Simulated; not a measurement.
# SnHfPd, LDA: a self-consistent calculation at fixed positions

Program: an electronic-structure code (development build), plane waves with its own PAW datasets. The cell is disordered. It was generated, and needn't be a real material.

## Input

Lengths are in Å, energies in eV and positions fractional. Keys for the starting density, mixing and convergence are left out.

```yaml
crystal:
  lattice:
    - [4.35146, -0.436015, 0.27636]
    - [0.009245, 3.876357, -0.341896]
    - [0.45323, -0.087843, 4.01449]
  atoms:
    - { symbol: Sn, position: [0.43529, 0.905379, 0.009629] }
    - { symbol: Hf, position: [0.856526, 0.479781, 0.188114] }
    - { symbol: Pd, position: [0.073521, 0.0449, 0.604683] }
kpoints:
  mp_grid: { grid: [4, 5, 5], shift: [0.0, 0.5, 0.5] }
magnetization:
  spin_polarized: false
scf:
  occupations: { method: fermi_dirac }
  lower_state_search: "off"
hamiltonian:
  pseudopotentials: { kind: paw }
  xc: lda
basis:
  ecutwfc: 420
```

## Result

- Free energy: -28201.1375 eV per cell, -9400.3792 eV per atom (its zero depends on the PAW datasets)
- Energy extrapolated to zero smearing: -28201.0966 eV per cell
- Valence electrons: 58
- k-points at the start of the run: 51
- Spin: not polarised

Electrons near each atom are the smooth valence density's integral over a sphere (radii in Å: Sn 1.40, Hf 1.40, Pd 1.40). The spheres may overlap, only waves up to 11 Å⁻¹ are summed, and the values aren't ionic charges.

| Atom | Electrons |
|---|---|
| Sn 1 | 12.49 |
| Hf 2 | 23.87 |
| Pd 3 | 17.38 |

Long-wave Fourier components of the smooth valence density, as the integral over the cell of the density times exp(-iG·r), in electrons:

| h k l | d, Å | Re | Im |
|---|---|---|---|
| 1 0 0 | 4.298 | 16.3 | 5.77 |
| 0 0 1 | 3.961 | 6.67 | -10.8 |
| 0 1 0 | 3.854 | 1.58 | -0.83 |
| 1 0 1 | 3.190 | 3.86 | 3.13 |
| 1 -1 0 | 2.999 | -8.96 | -12.6 |
| 0 1 -1 | 2.900 | -8.69 | -15.6 |
| 1 1 0 | 2.755 | -4.49 | -27.5 |
| 1 0 -1 | 2.697 | -24.9 | 8.68 |
| 0 1 1 | 2.643 | -7.72 | 25.8 |
| 1 -1 1 | 2.643 | -28.4 | 15.7 |
| 1 1 1 | 2.307 | -19.0 | 5.93 |
| 1 1 -1 | 2.220 | -3.19 | -15.4 |
| 1 -1 -1 | 2.200 | -8.20 | -15.6 |
| 2 0 0 | 2.149 | 5.82 | 10.4 |

This state isn't known to be the ground state.
